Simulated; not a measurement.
# Ru2As2, PBE: a self-consistent calculation at fixed positions

Program: an electronic-structure code (development build), plane waves with its own PAW datasets. The cell is a known structure type with other elements put in, then strained and with its atoms displaced. It was generated, and needn't be a real material.

## Input

Lengths are in Å, energies in eV and positions fractional. Keys for the starting density, mixing and convergence are left out.

```yaml
crystal:
  lattice:
    - [1.81, 3.121707, 0.002853]
    - [-1.834655, 3.135941, 0.023163]
    - [-0.028244, 0.020887, 5.066992]
  atoms:
    - { symbol: Ru, position: [0.942865, 0.060272, 0.967412] }
    - { symbol: Ru, position: [0.002561, 0.991493, 0.519108] }
    - { symbol: As, position: [0.340579, 0.373418, 0.24026] }
    - { symbol: As, position: [0.738613, 0.613598, 0.74332] }
kpoints:
  mp_grid: { grid: [6, 6, 4], shift: [0.0, 0.0, 0.0] }
magnetization:
  spin_polarized: false
scf:
  occupations: { method: fermi_dirac }
  lower_state_search: "off"
hamiltonian:
  pseudopotentials: { kind: paw }
  xc: pbe
basis:
  ecutwfc: 420
```

## Result

- Free energy: -21467.4200 eV per cell, -5366.8550 eV per atom (its zero depends on the PAW datasets)
- Energy extrapolated to zero smearing: -21467.3743 eV per cell
- Valence electrons: 62
- k-points at the start of the run: 76
- Spin: not polarised

Electrons near each atom are the smooth valence density's integral over a sphere (radii in Å: Ru 1.40, As 1.40). The spheres may overlap, only waves up to 11 Å⁻¹ are summed, and the values aren't ionic charges.

| Atom | Electrons |
|---|---|
| Ru 1 | 16.09 |
| Ru 2 | 15.92 |
| As 3 | 14.51 |
| As 4 | 15.24 |

Long-wave Fourier components of the smooth valence density, as its integral over the cell times exp(-iG·r), in electrons:

| h k l | d, Å | Re | Im |
|---|---|---|---|
| 0 0 1 | 5.067 | 0.06 | 4.31 |
| 0 1 0 | 3.160 | 4.46 | -3.87 |
| 1 0 0 | 3.139 | 13.2 | 5.07 |
| 1 1 0 | 3.129 | 11.6 | 1.97 |
| 0 1 1 | 2.698 | -12.9 | -2.17 |
| 1 0 -1 | 2.675 | 16.7 | -4.76 |
| 1 1 1 | 2.672 | 16.4 | -0.28 |
| 0 1 -1 | 2.665 | 11.1 | -6.47 |
| 1 0 1 | 2.662 | -18.5 | 9.31 |
| 1 1 -1 | 2.652 | -16.3 | 0.99 |
| 0 0 2 | 2.533 | -2.29 | -0.53 |
| 0 1 2 | 1.990 | 21.5 | 0.50 |
| 1 1 2 | 1.977 | 17.0 | 0.39 |
| 1 0 -2 | 1.977 | 15.6 | -0.68 |

This state isn't known to be the ground state.
